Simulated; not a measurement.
# PdCoO2, PBE0: a self-consistent calculation at fixed positions

Program: an electronic-structure code (development build), plane waves with its own PAW datasets. The cell is strained, with displaced atoms. It was generated, and needn't be a real material.

## Input

Lengths are in Å, energies in eV and positions fractional. Keys for the starting density, mixing and convergence are left out.

```yaml
crystal:
  lattice:
    - [1.374612, 2.389068, -0.033901]
    - [-1.402184, 2.404986, -0.01173]
    - [-0.037255, -1.653208, 5.781881]
  atoms:
    - { symbol: Pd, position: [0.018078, 0.982424, 0.981812], spin: 1.0 }
    - { symbol: Co, position: [0.507082, 0.46226, 0.507125], spin: -3.0 }
    - { symbol: O, position: [0.214539, 0.017595, 0.341353] }
    - { symbol: O, position: [0.930441, 0.877253, 0.694492] }
kpoints:
  mp_grid: { grid: [5, 5, 2], shift: [0, 0, 0] }
magnetization:
  spin_polarized: true
scf:
  occupations: { method: fermi_dirac }
hamiltonian:
  pseudopotentials: { kind: paw }
  xc: pbe0
basis:
  ecutwfc: 420
```

## Result

The hybrid ran on the mesh above. Its free energy and density were then corrected to a 7×7×3 mesh, by adding the change that a PBE run showed between the two meshes.

- Free energy: -13230.6860 eV per cell, -3307.6715 eV per atom (its zero depends on the PAW datasets)
- Valence electrons: 47
- k-points at the start of the run: 26
- Spin: collinear
- Total spin moment of the cell: about 0.0 μB

Electrons near each atom are the smooth valence density's integral over a sphere (radii in Å: Pd 1.40, Co 1.39, O 0.95). The spheres may overlap, only waves up to 11 Å⁻¹ are summed, and the values aren't ionic charges. The spin moments are the program's own, from other spheres that don't overlap.

| Atom | Electrons | Spin moment, μB |
|---|---|---|
| Pd 1 | 18.22 | -0.02 |
| Co 2 | 18.30 | 0.00 |
| O 3 | 5.85 | 0.00 |
| O 4 | 6.05 | 0.00 |

Long-wave Fourier components of the smooth valence density, as its integral over the cell times exp(-iG·r), in electrons:

| h k l | d, Å | Re | Im |
|---|---|---|---|
| 0 0 1 | 5.765 | -4.56 | 3.01 |
| 0 0 2 | 2.883 | 18.1 | 2.64 |
| 0 1 0 | 2.393 | 4.95 | 0.63 |
| 1 1 -1 | 2.380 | 4.23 | -3.72 |
| 1 0 0 | 2.360 | 2.40 | -2.58 |
| 0 1 -1 | 2.323 | 19.1 | 2.89 |
| 1 0 -1 | 2.318 | 22.3 | -3.05 |
| 1 1 0 | 2.298 | 21.0 | 1.80 |
| 1 1 -2 | 2.113 | 11.5 | 0.35 |
| 0 1 1 | 2.112 | 12.6 | 2.61 |
| 1 0 1 | 2.071 | 12.4 | 2.50 |
| 1 0 -2 | 1.988 | -8.42 | -1.57 |
| 0 1 -2 | 1.976 | -6.19 | -6.69 |
| 1 1 1 | 1.952 | -7.69 | 0.78 |

This state isn't known to be the ground state. A hybrid can settle in a wrong state on a partly filled d or f shell, so these values are doubtful.
